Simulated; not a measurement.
# Ga2V6As2, PBE: a self-consistent calculation at fixed positions

Program: an electronic-structure code (development build), plane waves with its own PAW datasets. The cell is a known structure type with other elements put in, at an estimated volume. It was generated, and needn't be a real material.

## Input

Lengths are in Å, energies in eV and positions fractional. Keys for the starting density, mixing and convergence are left out.

```yaml
crystal:
  lattice:
    - [3.334953, 0.0, 0.0]
    - [1.667476, -5.405438, 0.0]
    - [0.0, 0.0, -8.208376]
  atoms:
    - { symbol: Ga, position: [0.5, 0.0, 0.0] }
    - { symbol: Ga, position: [0.5, 0.0, 0.5] }
    - { symbol: V, position: [0.1283, 0.7434, 0.948] }
    - { symbol: V, position: [0.8717, 0.2566, 0.448] }
    - { symbol: V, position: [0.8717, 0.2566, 0.052] }
    - { symbol: V, position: [0.1283, 0.7434, 0.552] }
    - { symbol: As, position: [0.756, 0.488, 0.75] }
    - { symbol: As, position: [0.244, 0.512, 0.25] }
    - { symbol: V, position: [0.452, 0.096, 0.75] }
    - { symbol: V, position: [0.548, 0.904, 0.25] }
kpoints:
  mp_grid: { grid: [6, 4, 3], shift: [0.0, 0.5, 0.5] }
magnetization:
  spin_polarized: false
scf:
  occupations: { method: fermi_dirac }
  lower_state_search: "off"
hamiltonian:
  pseudopotentials: { kind: paw }
  xc: pbe
basis:
  ecutwfc: 420
```

## Result

- Free energy: -34746.5960 eV per cell, -3474.6596 eV per atom (its zero depends on the PAW datasets)
- Energy extrapolated to zero smearing: -34746.4464 eV per cell
- Valence electrons: 134
- k-points at the start of the run: 24
- Spin: not polarised

Electrons near each atom are the smooth valence density's integral over a sphere (radii in Å: Ga 1.40, V 1.40, As 1.40). The spheres may overlap, only waves up to 11 Å⁻¹ are summed, and the values aren't ionic charges.

| Atom | Electrons |
|---|---|
| Ga 1 | 13.78 |
| Ga 2 | 13.78 |
| V 3 | 12.39 |
| V 4 | 12.39 |
| V 5 | 12.39 |
| V 6 | 12.39 |
| As 7 | 14.20 |
| As 8 | 14.20 |
| V 9 | 12.56 |
| V 10 | 12.56 |

Long-wave Fourier components of the smooth valence density, as its integral over the cell times exp(-iG·r), in electrons:

| h k l | d, Å | Re | Im |
|---|---|---|---|
| 0 1 0 | 5.405 | 13.7 | 0.00 |
| 0 1 1 | 4.514 | 0.28 | 0.00 |
| 0 1 -1 | 4.514 | -0.28 | 0.00 |
| 0 0 2 | 4.104 | 9.26 | 0.00 |
| 0 1 2 | 3.269 | 24.6 | 0.00 |
| 0 1 -2 | 3.269 | 24.6 | 0.00 |
| 1 0 0 | 3.187 | -10.6 | 0.00 |
| 1 1 0 | 3.187 | -10.6 | 0.00 |
| 1 0 1 | 2.971 | -7.37 | 0.00 |
| 1 0 -1 | 2.971 | 7.37 | 0.00 |
| 1 1 1 | 2.971 | 7.36 | 0.00 |
| 1 1 -1 | 2.971 | -7.36 | 0.00 |
| 0 2 0 | 2.703 | 10.6 | 0.00 |
| 0 2 1 | 2.567 | 11.8 | 0.00 |

This state isn't known to be the ground state.
